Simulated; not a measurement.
# Zr2, a composed functional: a self-consistent calculation at fixed positions

Program: an electronic-structure code (development build), plane waves with its own PAW datasets. The cell is a known structure type with other elements put in, at an estimated volume. It was generated, and needn't be a real material.

## Input

Lengths are in Å, energies in eV and positions fractional. Keys for the starting density, mixing and convergence are left out.

```yaml
crystal:
  lattice:
    - [1.579656, 2.73604, 0.0]
    - [-1.579656, 2.73604, 0.0]
    - [0.0, 0.0, 5.029998]
  atoms:
    - { symbol: Zr, position: [0.33333, 0.33334, 0.25] }
    - { symbol: Zr, position: [0.66666, 0.66667, 0.75] }
kpoints:
  mp_grid: { grid: [7, 7, 4], shift: [0.0, 0.0, 0.0] }
magnetization:
  spin_polarized: false
scf:
  occupations: { method: fermi_dirac, width: 0.0633 }
  lower_state_search: "off"
hamiltonian:
  pseudopotentials: { kind: paw }
  xc: { exchange: rpbe, correlation: pbe }
basis:
  ecutwfc: 420
```

## Result

- Free energy: -8381.2113 eV per cell, -4190.6057 eV per atom (its zero depends on the PAW datasets)
- Energy extrapolated to zero smearing: -8381.1953 eV per cell
- Valence electrons: 24
- k-points at the start of the run: 24
- Spin: not polarised

Electrons near each atom are the smooth valence density's integral over a sphere (radii in Å: Zr 1.40). The spheres may overlap, only waves up to 11 Å⁻¹ are summed, and the values aren't ionic charges.

| Atom | Electrons |
|---|---|
| Zr 1 | 10.15 |
| Zr 2 | 10.15 |

Long-wave Fourier components of the smooth valence density, as its integral over the cell times exp(-iG·r), in electrons:

| h k l | d, Å | Re | Im |
|---|---|---|---|
| 0 1 0 | 2.736 | -5.29 | 0.00 |
| 1 0 0 | 2.736 | -5.29 | 0.00 |
| 1 1 0 | 2.736 | -5.29 | 0.00 |
| 0 0 2 | 2.515 | -9.35 | 0.00 |
| 1 1 1 | 2.404 | 7.51 | 0.00 |
| 1 1 -1 | 2.404 | -7.51 | 0.00 |
| 0 1 1 | 2.404 | -7.51 | 0.00 |
| 0 1 -1 | 2.404 | 7.51 | 0.00 |
| 1 0 1 | 2.404 | -7.51 | 0.00 |
| 1 0 -1 | 2.404 | 7.51 | 0.00 |
| 0 1 2 | 1.852 | 2.78 | 0.00 |
| 0 1 -2 | 1.852 | 2.78 | 0.00 |
| 1 0 2 | 1.852 | 2.78 | 0.00 |
| 1 0 -2 | 1.852 | 2.78 | 0.00 |

This state isn't known to be the ground state.
